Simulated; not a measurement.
# Y2Sn2Au2, a composed functional: a self-consistent calculation at fixed positions

Program: an electronic-structure code (development build), plane waves with its own PAW datasets. The cell is a known structure type with other elements put in, at an estimated volume. It was generated, and needn't be a real material.

## Input

Lengths are in Å, energies in eV and positions fractional. Keys for the starting density, mixing and convergence are left out.

```yaml
crystal:
  lattice:
    - [2.331894, 4.038957, 0.0]
    - [-2.331894, 4.038957, 0.0]
    - [0.0, 0.0, 7.612818]
  atoms:
    - { symbol: "Y", position: [0.0, 0.0, 0.02326] }
    - { symbol: "Y", position: [0.0, 0.0, 0.52326] }
    - { symbol: Sn, position: [0.6667, 0.6666, 0.8014] }
    - { symbol: Sn, position: [0.3334, 0.3333, 0.3014] }
    - { symbol: Au, position: [0.6667, 0.6666, 0.22] }
    - { symbol: Au, position: [0.3334, 0.3333, 0.72] }
kpoints:
  mp_grid: { grid: [3, 3, 1], shift: [0, 0, 0] }
magnetization:
  spin_polarized: false
scf:
  occupations: { method: fermi_dirac, width: 0.0774 }
hamiltonian:
  pseudopotentials: { kind: paw }
  xc:
    exchange: pbe
    correlation: pbe
    exx: { coeff: 0.229, omega: 0.262 }
basis:
  ecutwfc: 420
```

## Result

The hybrid ran on the mesh above. Its free energy and density were then corrected to a 5×5×3 mesh, by adding the change that a PBE run showed between the two meshes.

- Free energy: -46067.1905 eV per cell, -7677.8651 eV per atom (its zero depends on the PAW datasets)
- Valence electrons: 88
- k-points at the start of the run: 4
- Spin: not polarised

Electrons near each atom are the smooth valence density's integral over a sphere (radii in Å: Y 1.40, Sn 1.40, Au 1.40). The spheres may overlap, only waves up to 11 Å⁻¹ are summed, and the values aren't ionic charges.

| Atom | Electrons |
|---|---|
| Y 1 | 8.77 |
| Y 2 | 8.77 |
| Sn 3 | 12.38 |
| Sn 4 | 12.38 |
| Au 5 | 17.96 |
| Au 6 | 17.96 |

Long-wave Fourier components of the smooth valence density, as its integral over the cell times exp(-iG·r), in electrons:

| h k l | d, Å | Re | Im |
|---|---|---|---|
| 0 1 0 | 4.039 | -10.8 | -0.01 |
| 1 0 0 | 4.039 | -10.8 | 0.01 |
| 1 1 0 | 4.039 | -10.8 | 0.00 |
| 0 0 2 | 3.806 | -28.9 | -2.33 |
| 0 1 1 | 3.568 | 7.47 | 9.53 |
| 0 1 -1 | 3.568 | -7.48 | 9.52 |
| 1 0 1 | 3.568 | 7.48 | 9.52 |
| 1 0 -1 | 3.568 | -7.47 | 9.53 |
| 1 1 1 | 3.568 | -7.48 | -9.53 |
| 1 1 -1 | 3.568 | 7.48 | -9.53 |
| 0 1 2 | 2.770 | 25.1 | -3.30 |
| 0 1 -2 | 2.770 | 25.1 | 3.32 |
| 1 0 2 | 2.770 | 25.1 | -3.32 |
| 1 0 -2 | 2.770 | 25.1 | 3.30 |

This state isn't known to be the ground state.
